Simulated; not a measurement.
# CBrH3, r2SCAN: a self-consistent calculation at fixed positions

Program: an electronic-structure code (development build), plane waves with its own PAW datasets. The system is an isolated atom, molecule or cluster in a periodic box.

## Input

Lengths are in Å, energies in eV and positions fractional. Keys for the starting density, mixing and convergence are left out.

```yaml
crystal:
  lattice:
    - [12.420643, 0.0, 0.0]
    - [0.0, 12.565764, 0.0]
    - [0.0, 0.0, 13.323855]
  atoms:
    - { symbol: C, position: [0.497331948, 0.509434918, 0.464684742] }
    - { symbol: Br, position: [0.546417512, 0.500564765, 0.594335046] }
    - { symbol: H, position: [0.435164362, 0.569861348, 0.453416237] }
    - { symbol: H, position: [0.46430742, 0.430138652, 0.453147592] }
    - { symbol: H, position: [0.564835638, 0.5115864, 0.405664954] }
kpoints:
  mp_grid: { grid: [1, 1, 1], shift: [0.0, 0.0, 0.0] }
magnetization:
  spin_polarized: false
scf:
  occupations: { method: fermi_dirac }
  lower_state_search: "off"
hamiltonian:
  pseudopotentials: { kind: paw }
  xc: r2scan
basis:
  ecutwfc: 500
```

## Result

- Free energy: -3092.8069 eV per cell, -618.5614 eV per atom (its zero depends on the PAW datasets)
- Energy extrapolated to zero smearing: -3092.8069 eV per cell
- Valence electrons: 14
- k-points at the start of the run: 1
- Spin: not polarised

Electrons near each atom are the smooth valence density's integral over a sphere (radii in Å: C 1.06, Br 1.40, H 0.66). The spheres may overlap, only waves up to 11 Å⁻¹ are summed, and the values aren't ionic charges.

| Atom | Electrons |
|---|---|
| C 1 | 4.46 |
| Br 2 | 6.33 |
| H 3 | 0.87 |
| H 4 | 0.89 |
| H 5 | 0.81 |

Long-wave Fourier components of the smooth valence density, as its integral over the cell times exp(-iG·r), in electrons:

| h k l | d, Å | Re | Im |
|---|---|---|---|
| 0 0 1 | 13.324 | -12.0 | 1.91 |
| 0 1 0 | 12.566 | -13.2 | 0.33 |
| 1 0 0 | 12.421 | -13.0 | 1.68 |
| 0 1 1 | 9.142 | 11.4 | -2.09 |
| 0 1 -1 | 9.142 | 11.3 | 1.51 |
| 1 0 1 | 9.085 | 10.1 | -2.93 |
| 1 0 -1 | 9.085 | 12.1 | 0.40 |
| 1 1 0 | 8.834 | 12.3 | -1.91 |
| 1 -1 0 | 8.834 | 12.2 | -1.33 |
| 1 1 1 | 7.362 | -9.70 | 3.05 |
| 1 1 -1 | 7.362 | -11.5 | -0.07 |
| 1 -1 1 | 7.362 | -9.52 | 2.55 |
| 1 -1 -1 | 7.362 | -11.5 | -0.61 |
| 0 0 2 | 6.662 | 7.24 | -2.24 |

This state isn't known to be the ground state.
